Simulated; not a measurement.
# LaCu2, r2SCAN: a self-consistent calculation at fixed positions

Program: an electronic-structure code (development build), plane waves with its own PAW datasets. The cell is strained, with displaced atoms. It was generated, and needn't be a real material.

## Input

Lengths are in Å, energies in eV and positions fractional. Keys for the starting density, mixing and convergence are left out.

```yaml
crystal:
  lattice:
    - [2.272249, 3.72469, -0.057669]
    - [-2.257835, 3.716368, 0.022067]
    - [-0.070084, -0.018067, 3.887436]
  atoms:
    - { symbol: La, position: [0.98604, 0.991307, 0.991086] }
    - { symbol: Cu, position: [0.303406, 0.354493, 0.499091] }
    - { symbol: Cu, position: [0.657398, 0.679162, 0.47518] }
kpoints:
  mp_grid: { grid: [5, 5, 5], shift: [0.0, 0.5, 0.5] }
magnetization:
  spin_polarized: false
scf:
  occupations: { method: fermi_dirac, width: 0.0209 }
  lower_state_search: "off"
hamiltonian:
  pseudopotentials: { kind: paw }
  xc: r2scan
basis:
  ecutwfc: 500
```

## Result

- Free energy: -19527.6389 eV per cell, -6509.2130 eV per atom (its zero depends on the PAW datasets)
- Energy extrapolated to zero smearing: -19527.6368 eV per cell
- Valence electrons: 49
- k-points at the start of the run: 63
- Spin: not polarised

Electrons near each atom are the smooth valence density's integral over a sphere (radii in Å: La 1.40, Cu 1.40). The spheres may overlap, only waves up to 11 Å⁻¹ are summed, and the values aren't ionic charges.

| Atom | Electrons |
|---|---|
| La 1 | 8.19 |
| Cu 2 | 18.52 |
| Cu 3 | 18.52 |

Long-wave Fourier components of the smooth valence density, as its integral over the cell times exp(-iG·r), in electrons:

| h k l | d, Å | Re | Im |
|---|---|---|---|
| 0 0 1 | 3.885 | -26.3 | -2.28 |
| 1 0 0 | 3.874 | -8.47 | -1.25 |
| 0 1 0 | 3.862 | -11.1 | 2.10 |
| 1 1 0 | 3.720 | -11.6 | 0.48 |
| 1 0 -1 | 2.793 | 14.0 | 0.56 |
| 0 1 1 | 2.775 | 19.9 | -0.04 |
| 0 1 -1 | 2.705 | 15.7 | -2.37 |
| 1 1 -1 | 2.700 | 19.7 | -0.78 |
| 1 0 1 | 2.696 | 17.0 | 3.32 |
| 1 1 1 | 2.675 | 16.0 | 1.89 |
| 1 -1 0 | 2.264 | 26.2 | 5.68 |
| 2 1 0 | 2.179 | 25.6 | 3.80 |
| 1 2 0 | 2.172 | 25.9 | -1.77 |
| 1 -1 -1 | 1.987 | -20.6 | -3.32 |

This state isn't known to be the ground state.
